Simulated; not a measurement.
# Bi2Au2Ca2, PBE: a self-consistent calculation at fixed positions

Program: an electronic-structure code (development build), plane waves with its own PAW datasets. The cell is a known structure type with other elements put in, at an estimated volume. It was generated, and needn't be a real material.

## Input

Lengths are in Å, energies in eV and positions fractional. Keys for the starting density, mixing and convergence are left out.

```yaml
crystal:
  lattice:
    - [2.314973, 4.009648, 0.0]
    - [-2.314973, 4.009648, 0.0]
    - [0.0, 0.0, 8.415017]
  atoms:
    - { symbol: Bi, position: [0.3333, 0.3334, 0.25] }
    - { symbol: Bi, position: [0.6666, 0.6667, 0.75] }
    - { symbol: Au, position: [0.3333, 0.3334, 0.75] }
    - { symbol: Au, position: [0.6666, 0.6667, 0.25] }
    - { symbol: Ca, position: [0.0, 0.0, 0.0] }
    - { symbol: Ca, position: [0.0, 0.0, 0.5] }
kpoints:
  mp_grid: { grid: [5, 5, 2], shift: [0.0, 0.0, 0.5] }
magnetization:
  spin_polarized: false
scf:
  occupations: { method: methfessel_paxton, width: 0.0188 }
  lower_state_search: "off"
hamiltonian:
  pseudopotentials: { kind: paw }
  xc: pbe
basis:
  ecutwfc: 420
```

## Result

- Free energy: -54728.8648 eV per cell, -9121.4775 eV per atom (its zero depends on the PAW datasets)
- Energy extrapolated to zero smearing: -54728.8648 eV per cell
- Valence electrons: 88
- k-points at the start of the run: 9
- Spin: not polarised

Electrons near each atom are the smooth valence density's integral over a sphere (radii in Å: Bi 1.40, Au 1.40, Ca 1.40). The spheres may overlap, only waves up to 11 Å⁻¹ are summed, and the values aren't ionic charges.

| Atom | Electrons |
|---|---|
| Bi 1 | 13.10 |
| Bi 2 | 13.10 |
| Au 3 | 18.00 |
| Au 4 | 18.00 |
| Ca 5 | 8.37 |
| Ca 6 | 8.37 |

Long-wave Fourier components of the smooth valence density, as the integral over the cell of the density times exp(-iG·r), in electrons:

| h k l | d, Å | Re | Im |
|---|---|---|---|
| 0 0 2 | 4.207 | -36.4 | 0.00 |
| 0 1 0 | 4.010 | -11.0 | 0.01 |
| 1 0 0 | 4.010 | -11.0 | -0.01 |
| 1 1 0 | 4.010 | -11.0 | 0.00 |
| 0 1 1 | 3.620 | 7.00 | 0.00 |
| 0 1 -1 | 3.620 | -7.00 | 0.00 |
| 1 0 1 | 3.620 | 7.00 | 0.00 |
| 1 0 -1 | 3.620 | -7.00 | 0.00 |
| 1 1 1 | 3.620 | -7.01 | 0.00 |
| 1 1 -1 | 3.620 | 7.01 | 0.00 |
| 0 1 2 | 2.903 | 29.8 | -0.01 |
| 0 1 -2 | 2.903 | 29.8 | -0.01 |
| 1 0 2 | 2.903 | 29.8 | 0.01 |
| 1 0 -2 | 2.903 | 29.8 | 0.01 |

This state isn't known to be the ground state.
